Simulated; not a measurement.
# Ba2Mg2F8, r2SCAN: a self-consistent calculation at fixed positions

Program: an electronic-structure code (development build), plane waves with its own PAW datasets. The cell is a slab in vacuum. It was generated, and needn't be a real material.

## Input

Lengths are in Å, energies in eV and positions fractional. Keys for the starting density, mixing and convergence are left out.

```yaml
crystal:
  lattice:
    - [11.805771, 0.0, 0.0]
    - [0.651937, 7.326518, 0.0]
    - [0.0, 0.0, 18.70808831]
  atoms:
    - { symbol: Ba, position: [0.427907, 0.34359, 0.54565107] }
    - { symbol: Ba, position: [0.124177, 0.697304, 0.45434894] }
    - { symbol: Mg, position: [0.140573, 0.205948, 0.51273276] }
    - { symbol: Mg, position: [0.385055, 0.851286, 0.49487297] }
    - { symbol: F, position: [0.040536, 0.419586, 0.50978706] }
    - { symbol: F, position: [0.306683, 0.651167, 0.53883495] }
    - { symbol: F, position: [0.247236, 0.34672, 0.46853864] }
    - { symbol: F, position: [0.502666, 0.695387, 0.48191233] }
    - { symbol: F, position: [0.454196, 0.048339, 0.45468823] }
    - { symbol: F, position: [0.240567, 0.988903, 0.51741608] }
    - { symbol: F, position: [0.634639, 0.197503, 0.51280652] }
    - { symbol: F, position: [0.880955, 0.865446, 0.49169278] }
kpoints:
  mp_grid: { grid: [2, 3, 1], shift: [0.5, 0.0, 0.0] }
magnetization:
  spin_polarized: false
scf:
  occupations: { method: methfessel_paxton, width: 0.1539 }
  lower_state_search: "off"
hamiltonian:
  pseudopotentials: { kind: paw }
  xc: r2scan
efield:
  axis: 3
  dipole_correction: true
  amplitude: -0.11
basis:
  ecutwfc: 500
```

## Result

- Free energy: -22270.9974 eV per cell, -1855.9164 eV per atom (its zero depends on the PAW datasets)
- Energy extrapolated to zero smearing: -22271.0013 eV per cell
- Valence electrons: 96
- k-points at the start of the run: 3
- Spin: not polarised

Electrons near each atom are the smooth valence density's integral over a sphere (radii in Å: Ba 1.40, Mg 1.40, F 0.96). The spheres may overlap, only waves up to 11 Å⁻¹ are summed, and the values aren't ionic charges.

| Atom | Electrons |
|---|---|
| Ba 1 | 7.31 |
| Ba 2 | 7.27 |
| Mg 3 | 9.59 |
| Mg 4 | 10.26 |
| F 5 | 6.74 |
| F 6 | 6.76 |
| F 7 | 6.76 |
| F 8 | 6.76 |
| F 9 | 6.71 |
| F 10 | 6.78 |
| F 11 | 6.63 |
| F 12 | 6.58 |

Long-wave Fourier components of the smooth valence density, as its integral over the cell times exp(-iG·r), in electrons:

| h k l | d, Å | Re | Im |
|---|---|---|---|
| 0 0 1 | 18.708 | -93.4 | -0.65 |
| 1 0 0 | 11.759 | -11.5 | -36.8 |
| 1 0 1 | 9.956 | 11.1 | 34.5 |
| 1 0 -1 | 9.956 | 10.8 | 36.5 |
| 0 0 2 | 9.354 | 86.2 | 1.17 |
| 0 1 0 | 7.327 | 4.98 | -0.34 |
| 1 0 2 | 7.321 | -9.66 | -30.5 |
| 1 0 -2 | 7.321 | -8.98 | -33.6 |
| 0 1 1 | 6.822 | -2.10 | -1.66 |
| 0 1 -1 | 6.822 | -8.29 | 2.37 |
| 1 1 0 | 6.481 | -6.40 | 2.04 |
| 0 0 3 | 6.236 | -75.4 | -1.45 |
| 1 1 1 | 6.124 | 6.72 | 2.30 |
| 1 1 -1 | 6.124 | 6.05 | -4.69 |

This state isn't known to be the ground state.
